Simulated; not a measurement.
# Hg2Pd2, r2SCAN: a self-consistent calculation at fixed positions

Program: an electronic-structure code (development build), plane waves with its own PAW datasets. The cell matches entry 1539166 of the Crystallography Open Database, at 0.979 times its volume per atom.

## Input

Lengths are in Å, energies in eV and positions fractional. Keys for the starting density, mixing and convergence are left out.

```yaml
crystal:
  lattice:
    - [4.24071234, 0.0, 0.0]
    - [0.0, 4.24071234, 0.0]
    - [0.0, 0.0, 3.67989709]
  atoms:
    - { symbol: Hg, position: [0.0, 0.0, 0.0] }
    - { symbol: Pd, position: [0.0, 0.5, 0.5] }
    - { symbol: Pd, position: [0.5, 0.0, 0.5] }
    - { symbol: Hg, position: [0.5, 0.5, 0.0] }
kpoints:
  mp_grid: { grid: [4, 4, 5], shift: [0.5, 0.5, 0.5] }
magnetization:
  spin_polarized: false
scf:
  occupations: { method: fermi_dirac, width: 0.1482 }
  lower_state_search: "off"
hamiltonian:
  pseudopotentials: { kind: paw }
  xc: r2scan
basis:
  ecutwfc: 500
```

## Result

- Free energy: -41627.9843 eV per cell, -10406.9961 eV per atom (its zero depends on the PAW datasets)
- Energy extrapolated to zero smearing: -41627.9482 eV per cell
- Valence electrons: 76
- k-points at the start of the run: 9
- Spin: not polarised

Electrons near each atom are the smooth valence density's integral over a sphere (radii in Å: Hg 1.40, Pd 1.40). The spheres may overlap, only waves up to 11 Å⁻¹ are summed, and the values aren't ionic charges.

| Atom | Electrons |
|---|---|
| Hg 1 | 18.76 |
| Pd 2 | 17.37 |
| Pd 3 | 17.37 |
| Hg 4 | 18.76 |

Long-wave Fourier components of the smooth valence density, as its integral over the cell times exp(-iG·r), in electrons:

| h k l | d, Å | Re | Im |
|---|---|---|---|
| 0 0 1 | 3.680 | 2.05 | 0.00 |
| 1 1 0 | 2.999 | 1.63 | 0.00 |
| 1 -1 0 | 2.999 | 1.63 | 0.00 |
| 1 1 1 | 2.325 | 37.4 | 0.00 |
| 1 1 -1 | 2.325 | 37.4 | 0.00 |
| 1 -1 1 | 2.325 | 37.4 | 0.00 |
| 1 -1 -1 | 2.325 | 37.4 | 0.00 |
| 0 2 0 | 2.120 | 33.2 | 0.00 |
| 2 0 0 | 2.120 | 33.2 | 0.00 |
| 0 0 2 | 1.840 | 26.4 | 0.00 |
| 0 2 1 | 1.837 | 0.48 | 0.00 |
| 0 2 -1 | 1.837 | 0.48 | 0.00 |
| 2 0 1 | 1.837 | 0.48 | 0.00 |
| 2 0 -1 | 1.837 | 0.48 | 0.00 |

This state isn't known to be the ground state.
